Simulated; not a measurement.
# Bi2O4Br2Sr2, r2SCAN: a self-consistent calculation at fixed positions

Program: an electronic-structure code (development build), plane waves with its own PAW datasets. The cell is a known structure type with other elements put in, at an estimated volume, with no exact symmetry. It was generated, and needn't be a real material.

## Input

Lengths are in Å, energies in eV and positions fractional. Keys for the starting density, mixing and convergence are left out.

```yaml
crystal:
  lattice:
    - [5.60469701, -0.05647872, -0.00787221]
    - [2.86514109, -6.27679377, 0.03769607]
    - [0.00770622, 0.03665785, -5.45589158]
  atoms:
    - { symbol: Bi, position: [0.03312, 0.855858, 0.768012] }
    - { symbol: Bi, position: [0.917747, 0.175818, 0.252114] }
    - { symbol: O, position: [0.262331, 0.962106, 0.029841] }
    - { symbol: O, position: [0.736512, 0.003489, 0.519018] }
    - { symbol: O, position: [0.792547, 0.967431, 0.030528] }
    - { symbol: O, position: [0.243802, 0.02503, 0.502986] }
    - { symbol: Br, position: [0.720192, 0.494056, 0.732124] }
    - { symbol: Br, position: [0.251014, 0.495889, 0.25373] }
    - { symbol: Sr, position: [0.375326, 0.233142, 0.715861] }
    - { symbol: Sr, position: [0.610588, 0.775039, 0.29102] }
kpoints:
  mp_grid: { grid: [4, 3, 4], shift: [0.5, 0.5, 0.5] }
magnetization:
  spin_polarized: false
scf:
  occupations: { method: cold, width: 0.0949 }
  lower_state_search: "off"
hamiltonian:
  pseudopotentials: { kind: paw }
  xc: r2scan
basis:
  ecutwfc: 500
```

## Result

- Free energy: -39800.8681 eV per cell, -3980.0868 eV per atom (its zero depends on the PAW datasets)
- Energy extrapolated to zero smearing: -39800.8681 eV per cell
- Valence electrons: 88
- k-points at the start of the run: 24
- Spin: not polarised

Electrons near each atom are the smooth valence density's integral over a sphere (radii in Å: Bi 1.40, O 0.95, Br 1.40, Sr 1.40). The spheres may overlap, only waves up to 11 Å⁻¹ are summed, and the values aren't ionic charges.

| Atom | Electrons |
|---|---|
| Bi 1 | 13.19 |
| Bi 2 | 12.77 |
| O 3 | 5.69 |
| O 4 | 5.79 |
| O 5 | 5.85 |
| O 6 | 5.74 |
| Br 7 | 6.18 |
| Br 8 | 6.17 |
| Sr 9 | 8.23 |
| Sr 10 | 8.20 |

Long-wave Fourier components of the smooth valence density, as the integral over the cell of the density times exp(-iG·r), in electrons:

| h k l | d, Å | Re | Im |
|---|---|---|---|
| 0 1 0 | 6.247 | 26.5 | -0.18 |
| 0 0 1 | 5.455 | -3.28 | -1.37 |
| 1 1 0 | 5.152 | 8.55 | 1.00 |
| 1 0 0 | 5.075 | 10.2 | 2.36 |
| 0 1 -1 | 4.137 | 4.97 | 3.85 |
| 0 1 1 | 4.082 | -3.92 | 4.16 |
| 1 1 -1 | 3.751 | 16.0 | 1.44 |
| 1 1 1 | 3.741 | -6.53 | 1.24 |
| 1 0 1 | 3.731 | 10.1 | -0.49 |
| 1 0 -1 | 3.701 | -1.80 | -1.19 |
| 1 2 0 | 3.375 | 3.04 | 0.45 |
| 1 -1 0 | 3.311 | 10.7 | 0.93 |
| 0 2 0 | 3.124 | 7.34 | 4.68 |
| 1 2 -1 | 2.882 | 29.3 | 1.37 |

This state isn't known to be the ground state.
